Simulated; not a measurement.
# C4O4, r2SCAN: a self-consistent calculation at fixed positions

Program: an electronic-structure code (development build), plane waves with its own PAW datasets. The cell is strained, with displaced atoms. It was generated, and needn't be a real material.

## Input

Lengths are in Å, energies in eV and positions fractional. Keys for the starting density, mixing and convergence are left out.

```yaml
crystal:
  lattice:
    - [5.51962944, 0.01468652, -0.01210438]
    - [0.01468652, 5.40417557, -0.01724377]
    - [-0.01210438, -0.01724377, 5.51634732]
  atoms:
    - { symbol: C, position: [0.95951586, 0.96220346, 0.95614196] }
    - { symbol: C, position: [0.54311357, 0.05092284, 0.45667212] }
    - { symbol: C, position: [0.459006, 0.53967255, 0.04503618] }
    - { symbol: C, position: [0.03968654, 0.45869889, 0.54149501] }
    - { symbol: O, position: [0.06882648, 0.06900296, 0.06617685] }
    - { symbol: O, position: [0.43032258, 0.93207452, 0.57165512] }
    - { symbol: O, position: [0.56806368, 0.42277784, 0.93373953] }
    - { symbol: O, position: [0.93741422, 0.57107325, 0.43338985] }
kpoints:
  mp_grid: { grid: [3, 4, 3], shift: [0.5, 0.5, 0.5] }
magnetization:
  spin_polarized: false
scf:
  occupations: { method: fermi_dirac }
  lower_state_search: "off"
hamiltonian:
  pseudopotentials: { kind: paw }
  xc: r2scan
basis:
  ecutwfc: 500
```

## Result

- Free energy: -3271.5819 eV per cell, -408.9477 eV per atom (its zero depends on the PAW datasets)
- Energy extrapolated to zero smearing: -3271.5819 eV per cell
- Valence electrons: 40
- k-points at the start of the run: 18
- Spin: not polarised

Electrons near each atom are the smooth valence density's integral over a sphere (radii in Å: C 1.06, O 0.95). The spheres may overlap, only waves up to 11 Å⁻¹ are summed, and the values aren't ionic charges.

| Atom | Electrons |
|---|---|
| C 1 | 5.34 |
| C 2 | 4.89 |
| C 3 | 5.13 |
| C 4 | 5.41 |
| O 5 | 6.23 |
| O 6 | 6.07 |
| O 7 | 6.15 |
| O 8 | 6.25 |

Long-wave Fourier components of the smooth valence density, as its integral over the cell times exp(-iG·r), in electrons:

| h k l | d, Å | Re | Im |
|---|---|---|---|
| 1 0 0 | 5.519 | 0.13 | -0.20 |
| 0 0 1 | 5.516 | 0.06 | 0.13 |
| 0 1 0 | 5.404 | 0.12 | -0.50 |
| 1 0 -1 | 3.910 | -0.18 | 4.50 |
| 1 0 1 | 3.893 | -0.19 | -4.29 |
| 0 1 -1 | 3.873 | 0.20 | -5.12 |
| 1 1 0 | 3.872 | 0.14 | -4.00 |
| 1 -1 0 | 3.851 | -0.25 | -4.85 |
| 0 1 1 | 3.848 | 0.28 | -4.54 |
| 1 1 -1 | 3.180 | 21.5 | -1.00 |
| 1 -1 1 | 3.160 | 21.6 | -1.14 |
| 1 1 1 | 3.158 | 21.7 | 0.69 |
| 1 -1 -1 | 3.156 | 21.5 | 1.10 |
| 2 0 0 | 2.760 | 17.6 | -0.19 |

This state isn't known to be the ground state.
